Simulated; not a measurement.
# Ge6La2, a composed functional: a self-consistent calculation at fixed positions

Program: an electronic-structure code (development build), plane waves with its own PAW datasets. The cell is a known structure type with other elements put in, at an estimated volume. It was generated, and needn't be a real material.

## Input

Lengths are in Å, energies in eV and positions fractional. Keys for the starting density, mixing and convergence are left out.

```yaml
crystal:
  lattice:
    - [7.06358, 0.0, 0.0]
    - [-3.53179, 6.11724, 0.0]
    - [0.0, 0.0, 4.001377]
  atoms:
    - { symbol: Ge, position: [0.38506, 0.29878, 0.25] }
    - { symbol: Ge, position: [0.08628, 0.38506, 0.75] }
    - { symbol: Ge, position: [0.70122, 0.08628, 0.25] }
    - { symbol: Ge, position: [0.61494, 0.70122, 0.75] }
    - { symbol: Ge, position: [0.91372, 0.61494, 0.25] }
    - { symbol: Ge, position: [0.29878, 0.91372, 0.75] }
    - { symbol: La, position: [0.3333, 0.6667, 0.25] }
    - { symbol: La, position: [0.6666, 0.3333, 0.75] }
kpoints:
  mp_grid: { grid: [2, 2, 3], shift: [0, 0, 0] }
magnetization:
  spin_polarized: false
scf:
  occupations: { method: gaussian, width: 0.0109 }
hamiltonian:
  pseudopotentials: { kind: paw }
  xc:
    exchange: pbe
    correlation: pbe
    exx: { coeff: 0.445, omega: 0.193 }
basis:
  ecutwfc: 420
```

## Result

The hybrid ran on the mesh above. Its free energy and density were then corrected to a 3×3×5 mesh, by adding the change that a PBE run showed between the two meshes.

- Free energy: -38289.6989 eV per cell, -4786.2124 eV per atom (its zero depends on the PAW datasets)
- Valence electrons: 106
- k-points at the start of the run: 8
- Spin: not polarised

Electrons near each atom are the smooth valence density's integral over a sphere (radii in Å: Ge 1.40, La 1.40). The spheres may overlap, only waves up to 11 Å⁻¹ are summed, and the values aren't ionic charges.

| Atom | Electrons |
|---|---|
| Ge 1 | 12.88 |
| Ge 2 | 12.88 |
| Ge 3 | 12.88 |
| Ge 4 | 12.88 |
| Ge 5 | 12.88 |
| Ge 6 | 12.88 |
| La 7 | 8.73 |
| La 8 | 8.73 |

Long-wave Fourier components of the smooth valence density, as its integral over the cell times exp(-iG·r), in electrons:

| h k l | d, Å | Re | Im |
|---|---|---|---|
| 0 1 0 | 6.117 | -13.3 | 0.00 |
| 1 0 0 | 6.117 | -13.3 | 0.00 |
| 1 -1 0 | 6.117 | -13.3 | 0.00 |
| 1 1 0 | 3.532 | -13.8 | 0.00 |
| 1 -2 0 | 3.532 | -13.8 | 0.00 |
| 2 -1 0 | 3.532 | -13.8 | 0.01 |
| 0 1 1 | 3.349 | -8.29 | 0.00 |
| 0 1 -1 | 3.349 | 8.29 | 0.00 |
| 1 0 1 | 3.349 | 8.30 | 0.00 |
| 1 0 -1 | 3.349 | -8.30 | 0.00 |
| 1 -1 1 | 3.349 | -8.30 | 0.00 |
| 1 -1 -1 | 3.349 | 8.30 | 0.00 |
| 0 2 0 | 3.059 | -8.51 | 0.00 |
| 2 0 0 | 3.059 | -8.50 | 0.00 |

This state isn't known to be the ground state.
